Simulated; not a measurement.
# Ge3LaHf, PBE: a self-consistent calculation at fixed positions

Program: an electronic-structure code (development build), plane waves with its own PAW datasets. The cell is a known structure type with other elements put in, then strained and with its atoms displaced. It was generated, and needn't be a real material.

## Input

Lengths are in Å, energies in eV and positions fractional. Keys for the starting density, mixing and convergence are left out.

```yaml
crystal:
  lattice:
    - [-0.072539, 4.406018, 0.020038]
    - [4.670276, -0.072539, -0.164606]
    - [2.485584, 2.14401, -5.018385]
  atoms:
    - { symbol: Ge, position: [0.787109, 0.776996, 0.453876] }
    - { symbol: La, position: [0.315146, 0.32798, 0.340051] }
    - { symbol: Ge, position: [0.598044, 0.094859, 0.805297] }
    - { symbol: Ge, position: [0.084485, 0.605596, 0.797751] }
    - { symbol: Hf, position: [0.012, 0.02675, 0.004345] }
kpoints:
  mp_grid: { grid: [5, 5, 4], shift: [0.0, 0.5, 0.0] }
magnetization:
  spin_polarized: false
scf:
  occupations: { method: fermi_dirac, width: 0.0138 }
  lower_state_search: "off"
hamiltonian:
  pseudopotentials: { kind: paw }
  xc: pbe
basis:
  ecutwfc: 420
```

## Result

- Free energy: -34855.5349 eV per cell, -6971.1070 eV per atom (its zero depends on the PAW datasets)
- Energy extrapolated to zero smearing: -34855.5336 eV per cell
- Valence electrons: 79
- k-points at the start of the run: 51
- Spin: not polarised

Electrons near each atom are the smooth valence density's integral over a sphere (radii in Å: Ge 1.40, La 1.40, Hf 1.40). The spheres may overlap, only waves up to 11 Å⁻¹ are summed, and the values aren't ionic charges.

| Atom | Electrons |
|---|---|
| Ge 1 | 13.28 |
| La 2 | 8.27 |
| Ge 3 | 13.29 |
| Ge 4 | 13.20 |
| Hf 5 | 24.73 |

Long-wave Fourier components of the smooth valence density, as its integral over the cell times exp(-iG·r), in electrons:

| h k l | d, Å | Re | Im |
|---|---|---|---|
| 0 0 1 | 4.936 | 14.3 | 12.5 |
| 0 1 1 | 4.337 | 18.8 | -9.62 |
| 0 1 0 | 4.100 | 19.9 | 2.78 |
| 1 0 0 | 4.033 | 21.2 | 4.56 |
| 1 0 1 | 4.011 | 16.8 | -7.10 |
| 1 -1 0 | 3.252 | 12.7 | 0.29 |
| 1 1 1 | 3.151 | 11.6 | -6.38 |
| 1 -1 -1 | 2.789 | -1.21 | 25.2 |
| 0 1 2 | 2.785 | 16.1 | 4.70 |
| 1 1 2 | 2.711 | 0.08 | -26.8 |
| 1 -1 1 | 2.648 | 0.94 | -20.9 |
| 1 0 -1 | 2.646 | 14.7 | -8.10 |
| 1 0 2 | 2.627 | 14.1 | 5.89 |
| 1 1 0 | 2.605 | -1.15 | 18.6 |

This state isn't known to be the ground state.
